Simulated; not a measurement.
# Zn2Pd2, PBE: a self-consistent calculation at fixed positions

Program: an electronic-structure code (development build), plane waves with its own PAW datasets. The cell is a known structure type with other elements put in, at an estimated volume. It was generated, and needn't be a real material.

## Input

Lengths are in Å, energies in eV and positions fractional. Keys for the starting density, mixing and convergence are left out.

```yaml
crystal:
  lattice:
    - [1.76343428, 3.05435749, 0.0]
    - [-1.76343428, 3.05435749, 0.0]
    - [0.0, 0.0, 5.64518063]
  atoms:
    - { symbol: Zn, position: [0.33333, 0.33334, 0.0] }
    - { symbol: Zn, position: [0.66666, 0.66667, 0.5] }
    - { symbol: Pd, position: [0.33333, 0.33334, 0.3778] }
    - { symbol: Pd, position: [0.66666, 0.66667, 0.8778] }
kpoints:
  mp_grid: { grid: [6, 6, 3], shift: [0.0, 0.0, 0.0] }
magnetization:
  spin_polarized: false
scf:
  occupations: { method: fermi_dirac, width: 0.0414 }
  lower_state_search: "off"
hamiltonian:
  pseudopotentials: { kind: paw }
  xc: pbe
basis:
  ecutwfc: 420
```

## Result

- Free energy: -20578.6812 eV per cell, -5144.6703 eV per atom (its zero depends on the PAW datasets)
- Energy extrapolated to zero smearing: -20578.6785 eV per cell
- Valence electrons: 60
- k-points at the start of the run: 14
- Spin: not polarised

Electrons near each atom are the smooth valence density's integral over a sphere (radii in Å: Zn 1.40, Pd 1.40). The spheres may overlap, only waves up to 11 Å⁻¹ are summed, and the values aren't ionic charges.

| Atom | Electrons |
|---|---|
| Zn 1 | 12.72 |
| Zn 2 | 12.72 |
| Pd 3 | 17.96 |
| Pd 4 | 17.96 |

Long-wave Fourier components of the smooth valence density, as its integral over the cell times exp(-iG·r), in electrons:

| h k l | d, Å | Re | Im |
|---|---|---|---|
| 0 1 0 | 3.054 | -20.3 | 0.00 |
| 1 0 0 | 3.054 | -20.3 | 0.00 |
| 1 1 0 | 3.054 | -20.3 | 0.00 |
| 0 0 2 | 2.823 | 17.0 | 22.1 |
| 0 1 1 | 2.686 | -12.7 | -0.47 |
| 0 1 -1 | 2.686 | 12.7 | -0.47 |
| 1 0 1 | 2.686 | -12.7 | -0.47 |
| 1 0 -1 | 2.686 | 12.7 | -0.47 |
| 1 1 1 | 2.686 | 12.7 | 0.47 |
| 1 1 -1 | 2.686 | -12.7 | 0.47 |
| 0 1 2 | 2.073 | -6.83 | -7.85 |
| 0 1 -2 | 2.073 | -6.83 | 7.85 |
| 1 0 2 | 2.073 | -6.83 | -7.85 |
| 1 0 -2 | 2.073 | -6.83 | 7.85 |

This state isn't known to be the ground state.
